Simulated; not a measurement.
# Sr, a composed functional: a self-consistent calculation at fixed positions

Program: an electronic-structure code (development build), plane waves with its own PAW datasets. The cell is a known structure type with other elements put in, at an estimated volume. It was generated, and needn't be a real material.

## Input

Lengths are in Å, energies in eV and positions fractional. Keys for the starting density, mixing and convergence are left out.

```yaml
crystal:
  lattice:
    - [-2.416243, 2.416243, 2.416243]
    - [2.416243, -2.416243, 2.416243]
    - [2.416243, 2.416243, -2.416243]
  atoms:
    - { symbol: Sr, position: [0.0, 0.0, 0.0] }
kpoints:
  mp_grid: { grid: [5, 5, 5], shift: [0.5, 0.5, 0.5] }
magnetization:
  spin_polarized: false
scf:
  occupations: { method: fermi_dirac }
  lower_state_search: "off"
hamiltonian:
  pseudopotentials: { kind: paw }
  xc: { exchange: r2scan, correlation: pbesol }
basis:
  ecutwfc: 500
```

## Result

- Free energy: -3561.7888 eV per cell, -3561.7888 eV per atom (its zero depends on the PAW datasets)
- Energy extrapolated to zero smearing: -3561.7648 eV per cell
- Valence electrons: 10
- k-points at the start of the run: 10
- Spin: not polarised

Electrons near each atom are the smooth valence density's integral over a sphere (radii in Å: Sr 1.40). The spheres may overlap, only waves up to 11 Å⁻¹ are summed, and the values aren't ionic charges.

| Atom | Electrons |
|---|---|
| Sr 1 | 7.94 |

Long-wave Fourier components of the smooth valence density, as its integral over the cell times exp(-iG·r), in electrons:

| h k l | d, Å | Re | Im |
|---|---|---|---|
| 0 0 1 | 3.417 | 5.20 | 0.00 |
| 0 1 0 | 3.417 | 5.20 | 0.00 |
| 0 1 -1 | 3.417 | 5.20 | 0.00 |
| 1 0 0 | 3.417 | 5.20 | 0.00 |
| 1 0 -1 | 3.417 | 5.20 | 0.00 |
| 1 -1 0 | 3.417 | 5.20 | 0.00 |
| 1 1 -1 | 2.416 | 3.53 | 0.00 |
| 1 -1 1 | 2.416 | 3.53 | 0.00 |
| 1 -1 -1 | 2.416 | 3.53 | 0.00 |
| 0 1 1 | 1.973 | 2.29 | 0.00 |
| 0 1 -2 | 1.973 | 2.29 | 0.00 |
| 0 2 -1 | 1.973 | 2.29 | 0.00 |
| 1 0 1 | 1.973 | 2.29 | 0.00 |
| 1 0 -2 | 1.973 | 2.29 | 0.00 |

This state isn't known to be the ground state.
